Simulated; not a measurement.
# Pd2Cu2S4, PBE +U with spin-orbit coupling: a self-consistent calculation at fixed positions

Program: an electronic-structure code (development build), plane waves with its own PAW datasets. The cell is a known structure type with other elements put in, at an estimated volume. It was generated, and needn't be a real material.

## Input

Lengths are in Å, energies in eV and positions fractional. Keys for the starting density, mixing and convergence are left out.

```yaml
crystal:
  lattice:
    - [1.731375, 2.998829, 0.0]
    - [-1.731375, 2.998829, 0.0]
    - [-3.46275, 1.999212, 14.228328]
  atoms:
    - { symbol: Pd, position: [0.8327, 0.3346, 0.2491], spin: 1, spin_axis: [-0.23429, 0.13527, 0.96271] }
    - { symbol: Pd, position: [0.8327, 0.3346, 0.7491], spin: 1, spin_axis: [-0.23429, 0.13527, 0.96271] }
    - { symbol: Cu, position: [0.3333, 0.3334, 0.49995], spin: 1, spin_axis: [-0.23429, 0.13527, 0.96271] }
    - { symbol: Cu, position: [0.3333, 0.3334, 0.99995], spin: 1, spin_axis: [-0.23429, 0.13527, 0.96271] }
    - { symbol: S, position: [0.9403, 0.1194, 0.4105] }
    - { symbol: S, position: [0.9403, 0.1194, 0.9105] }
    - { symbol: S, position: [0.7253, 0.5494, 0.088] }
    - { symbol: S, position: [0.7253, 0.5494, 0.588] }
kpoints:
  mp_grid: { grid: [6, 6, 2], shift: [0.0, 0.5, 0.5] }
magnetization:
  noncollinear: true
  spin_orbit: true
scf:
  occupations: { method: fermi_dirac }
hamiltonian:
  pseudopotentials: { kind: paw_fr }
  xc: pbe
  hubbard:
    projectors: all-electron-ortho-atomic
    sites: [{ species: Cu, l: d, u_eff: 3.64 }]
basis:
  ecutwfc: 420
```

## Result

- Free energy: -30807.5777 eV per cell, -3850.9472 eV per atom (its zero depends on the PAW datasets)
- Energy extrapolated to zero smearing: -30807.4775 eV per cell
- Valence electrons: 98
- k-points at the start of the run: 72
- Spin: spinor wavefunctions, with every site's spin moment under 0.01 μB

Electrons near each atom are the smooth valence density's integral over a sphere (radii in Å: Pd 1.40, Cu 1.40, S 1.32). The spheres may overlap, only waves up to 11 Å⁻¹ are summed, and the values aren't ionic charges.

| Atom | Electrons |
|---|---|
| Pd 1 | 17.16 |
| Pd 2 | 17.16 |
| Cu 3 | 18.87 |
| Cu 4 | 18.87 |
| S 5 | 5.35 |
| S 6 | 5.35 |
| S 7 | 5.36 |
| S 8 | 5.36 |

Eigenvalues of the Hubbard occupation matrices (spin and orbital together):

- Cu 3 3d: 0.91 0.91 0.91 0.91 0.99 0.99 0.99 0.99 0.99 0.99
- Cu 4 3d: 0.91 0.91 0.91 0.91 0.99 0.99 0.99 0.99 0.99 0.99

Long-wave Fourier components of the smooth valence density, as its integral over the cell times exp(-iG·r), in electrons:

| h k l | d, Å | Re | Im |
|---|---|---|---|
| 0 0 2 | 7.114 | 12.0 | -0.26 |
| 0 0 4 | 3.557 | 49.1 | 0.48 |
| 0 1 2 | 2.970 | 0.88 | 1.71 |
| 1 0 0 | 2.970 | 0.86 | 1.71 |
| 1 1 0 | 2.970 | 0.86 | -1.71 |
| 1 0 -2 | 2.887 | -26.7 | -45.9 |
| 0 1 0 | 2.887 | -26.7 | -45.9 |
| 1 1 2 | 2.887 | -26.7 | 45.9 |
| 1 1 -2 | 2.614 | -20.1 | 35.3 |
| 0 1 4 | 2.614 | -20.1 | -35.3 |
| 1 0 2 | 2.614 | -20.1 | -35.3 |
| 1 0 -4 | 2.454 | -6.46 | -11.7 |
| 0 1 -2 | 2.454 | -6.45 | -11.7 |
| 1 1 4 | 2.454 | -6.46 | 11.7 |

This state isn't known to be the ground state.
